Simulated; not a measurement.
# CuZn2P2O8, r2SCAN: a self-consistent calculation at fixed positions

Program: an electronic-structure code (development build), plane waves with its own PAW datasets. The cell is a known structure type with other elements put in, at an estimated volume. It was generated, and needn't be a real material.

## Input

Lengths are in Å, energies in eV and positions fractional. Keys for the starting density, mixing and convergence are left out.

```yaml
crystal:
  lattice:
    - [4.821772, 0.0, 0.0]
    - [1.928409, 5.040495, 0.0]
    - [0.393045, 1.944904, 6.280675]
  atoms:
    - { symbol: Cu, position: [0.5, 0.0, 0.5] }
    - { symbol: Zn, position: [0.21184, 0.73817, 0.19171] }
    - { symbol: Zn, position: [0.78816, 0.26183, 0.80829] }
    - { symbol: P, position: [0.8665, 0.3392, 0.28146] }
    - { symbol: P, position: [0.1335, 0.6608, 0.71854] }
    - { symbol: O, position: [0.1796, 0.3337, 0.3316] }
    - { symbol: O, position: [0.8204, 0.6663, 0.6684] }
    - { symbol: O, position: [0.7335, 0.2257, 0.493] }
    - { symbol: O, position: [0.2665, 0.7743, 0.507] }
    - { symbol: O, position: [0.8902, 0.1502, 0.141] }
    - { symbol: O, position: [0.1098, 0.8498, 0.859] }
    - { symbol: O, position: [0.6756, 0.6372, 0.1722] }
    - { symbol: O, position: [0.3244, 0.3628, 0.8278] }
kpoints:
  mp_grid: { grid: [4, 4, 3], shift: [0.0, 0.0, 0.5] }
magnetization:
  spin_polarized: false
scf:
  occupations: { method: cold, width: 0.01 }
  lower_state_search: "off"
hamiltonian:
  pseudopotentials: { kind: paw }
  xc: r2scan
basis:
  ecutwfc: 500
```

## Result

- Free energy: -19353.7311 eV per cell, -1488.7485 eV per atom (its zero depends on the PAW datasets)
- Energy extrapolated to zero smearing: -19353.7309 eV per cell
- Valence electrons: 101
- k-points at the start of the run: 26
- Spin: not polarised

Electrons near each atom are the smooth valence density's integral over a sphere (radii in Å: Cu 1.40, Zn 1.40, P 1.39, O 0.95). The spheres may overlap, only waves up to 11 Å⁻¹ are summed, and the values aren't ionic charges.

| Atom | Electrons |
|---|---|
| Cu 1 | 18.92 |
| Zn 2 | 11.08 |
| Zn 3 | 11.08 |
| P 4 | 9.80 |
| P 5 | 9.80 |
| O 6 | 5.92 |
| O 7 | 5.92 |
| O 8 | 5.95 |
| O 9 | 5.95 |
| O 10 | 5.93 |
| O 11 | 5.93 |
| O 12 | 5.92 |
| O 13 | 5.92 |

Long-wave Fourier components of the smooth valence density, as its integral over the cell times exp(-iG·r), in electrons:

| h k l | d, Å | Re | Im |
|---|---|---|---|
| 0 0 1 | 6.281 | -15.7 | 0.00 |
| 0 1 0 | 4.815 | 7.51 | 0.00 |
| 0 1 1 | 4.521 | -9.08 | 0.00 |
| 1 0 0 | 4.497 | -1.24 | 0.00 |
| 1 1 0 | 4.094 | 9.17 | 0.00 |
| 1 1 1 | 3.803 | 12.9 | 0.00 |
| 1 0 -1 | 3.750 | 26.3 | 0.00 |
| 1 0 1 | 3.570 | 10.1 | 0.00 |
| 0 1 -1 | 3.370 | -19.7 | 0.00 |
| 1 1 -1 | 3.148 | 26.7 | 0.00 |
| 0 0 2 | 3.140 | -3.59 | 0.00 |
| 0 1 2 | 3.080 | 41.4 | 0.00 |
| 1 -1 0 | 2.823 | -28.3 | 0.00 |
| 1 -1 -1 | 2.800 | 9.58 | 0.00 |

This state isn't known to be the ground state.
